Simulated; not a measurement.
# Sr2PdO3, PBE with spin-orbit coupling: a self-consistent calculation at fixed positions

Program: an electronic-structure code (development build), plane waves with its own PAW datasets. The cell is strained, with displaced atoms. It was generated, and needn't be a real material. It carries a charge of -1 e.

## Input

Lengths are in Å, energies in eV and positions fractional. Keys for the starting density, mixing and convergence are left out.

```yaml
crystal:
  lattice:
    - [-0.07526, 3.491859, -0.075395]
    - [3.828038, -0.084307, -0.090024]
    - [2.021969, 1.840356, -6.363611]
  atoms:
    - { symbol: Sr, position: [0.336257, 0.353547, 0.29869] }
    - { symbol: Sr, position: [0.618971, 0.708852, 0.742736] }
    - { symbol: Pd, position: [0.050763, 0.025569, 0.975392], spin: 1, spin_axis: [-0.02154, 0.99953, -0.02158] }
    - { symbol: O, position: [0.009576, 0.485248, 0.020175] }
    - { symbol: O, position: [0.156485, 0.146289, 0.674816] }
    - { symbol: O, position: [0.828733, 0.87914, 0.315806] }
kpoints:
  mp_grid: { grid: [5, 5, 3], shift: [0.0, 0.0, 0.0] }
magnetization:
  noncollinear: true
  spin_orbit: true
scf:
  occupations: { method: gaussian, width: 0.0454 }
hamiltonian:
  pseudopotentials: { kind: paw_fr }
  xc: pbe
total_charge: -1
basis:
  ecutwfc: 420
```

## Result

- Free energy: -15756.6176 eV per cell, -2626.1029 eV per atom (its zero depends on the PAW datasets)
- Energy extrapolated to zero smearing: -15756.6161 eV per cell
- Valence electrons: 57
- k-points at the start of the run: 75
- Spin: spinor wavefunctions
- Total spin moment of the cell: about (0.0, 0.2, 0.0) μB

Electrons near each atom are the smooth valence density's integral over a sphere (radii in Å: Sr 1.40, Pd 1.40, O 0.95). The spheres may overlap, only waves up to 11 Å⁻¹ are summed, and the values aren't ionic charges. The spin moments are the program's own, under a smooth weight round each atom that overlaps its neighbours', so an atom can show some of a neighbour's spin and they needn't add up to the total.

| Atom | Electrons | Spin moment (x, y, z), μB |
|---|---|---|
| Sr 1 | 8.33 | 0.00, 0.00, 0.00 |
| Sr 2 | 8.44 | 0.00, 0.00, 0.00 |
| Pd 3 | 18.25 | -0.02, 0.11, -0.01 |
| O 4 | 5.87 | -0.01, 0.04, -0.01 |
| O 5 | 5.80 | -0.01, 0.03, 0.00 |
| O 6 | 5.67 | 0.00, 0.02, 0.00 |

Long-wave Fourier components of the smooth valence density, as the integral over the cell of the density times exp(-iG·r), in electrons:

| h k l | d, Å | Re | Im |
|---|---|---|---|
| 0 0 1 | 6.271 | 13.9 | 1.95 |
| 0 1 1 | 3.706 | 3.37 | 2.93 |
| 0 1 0 | 3.608 | 9.89 | -2.11 |
| 1 0 1 | 3.399 | 15.5 | -2.68 |
| 1 0 0 | 3.321 | 14.9 | -4.91 |
| 0 0 2 | 3.135 | 1.17 | 4.63 |
| 0 1 2 | 2.891 | 3.81 | -0.23 |
| 0 1 -1 | 2.756 | 6.07 | -3.98 |
| 1 0 2 | 2.739 | 13.4 | -3.19 |
| 1 -1 0 | 2.636 | 21.5 | 2.52 |
| 1 0 -1 | 2.620 | 11.6 | -2.75 |
| 1 1 1 | 2.520 | 20.3 | -4.11 |
| 1 -1 1 | 2.430 | 1.18 | 0.18 |
| 1 -1 -1 | 2.429 | 0.89 | -3.17 |

This state isn't known to be the ground state.
